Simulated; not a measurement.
# As2Br2Gd2, r2SCAN: a self-consistent calculation at fixed positions

Program: an electronic-structure code (development build), plane waves with its own PAW datasets. The cell is a known structure type with other elements put in, at an estimated volume. It was generated, and needn't be a real material.

## Input

Lengths are in Å, energies in eV and positions fractional. Keys for the starting density, mixing and convergence are left out.

```yaml
crystal:
  lattice:
    - [0.0, 4.27485758, 0.0]
    - [4.27485758, 0.0, 0.0]
    - [2.1374293, 2.1374293, -8.89186958]
  atoms:
    - { symbol: As, position: [0.5, 0.0, 0.0] }
    - { symbol: As, position: [0.0, 0.5, 0.0] }
    - { symbol: Br, position: [0.3145, 0.3145, 0.371] }
    - { symbol: Br, position: [0.6855, 0.6855, 0.629] }
    - { symbol: Gd, position: [0.1195, 0.1195, 0.761] }
    - { symbol: Gd, position: [0.8805, 0.8805, 0.239] }
kpoints:
  mp_grid: { grid: [4, 4, 2], shift: [0.0, 0.0, 0.5] }
magnetization:
  spin_polarized: false
scf:
  occupations: { method: cold, width: 0.0655 }
hamiltonian:
  pseudopotentials: { kind: paw }
  xc: r2scan
basis:
  ecutwfc: 500
```

## Result

- Free energy: -34001.1313 eV per cell, -5666.8552 eV per atom (its zero depends on the PAW datasets)
- Energy extrapolated to zero smearing: -34001.1393 eV per cell
- Valence electrons: 80
- k-points at the start of the run: 10
- Spin: not polarised

Electrons near each atom are the smooth valence density's integral over a sphere (radii in Å: As 1.40, Br 1.40, Gd 1.40). The spheres may overlap, only waves up to 11 Å⁻¹ are summed, and the values aren't ionic charges.

| Atom | Electrons |
|---|---|
| As 1 | 13.99 |
| As 2 | 13.99 |
| Br 3 | 6.11 |
| Br 4 | 6.11 |
| Gd 5 | 15.77 |
| Gd 6 | 15.77 |

Long-wave Fourier components of the smooth valence density, as its integral over the cell times exp(-iG·r), in electrons:

| h k l | d, Å | Re | Im |
|---|---|---|---|
| 0 0 1 | 8.892 | 22.1 | 0.00 |
| 0 0 2 | 4.446 | -2.71 | 0.00 |
| 0 1 0 | 4.157 | 15.6 | 0.00 |
| 1 0 0 | 4.157 | 15.6 | 0.00 |
| 0 1 1 | 4.157 | 15.7 | 0.00 |
| 1 0 1 | 4.157 | 15.7 | 0.00 |
| 0 1 -1 | 3.467 | -7.91 | 0.00 |
| 1 0 -1 | 3.467 | -7.91 | 0.00 |
| 0 1 2 | 3.467 | -7.88 | 0.00 |
| 1 0 2 | 3.467 | -7.88 | 0.00 |
| 1 1 1 | 3.023 | 6.79 | 0.00 |
| 1 -1 0 | 3.023 | 6.79 | 0.00 |
| 0 0 3 | 2.964 | 19.4 | 0.00 |
| 1 1 0 | 2.862 | -21.8 | 0.00 |

This state isn't known to be the ground state.
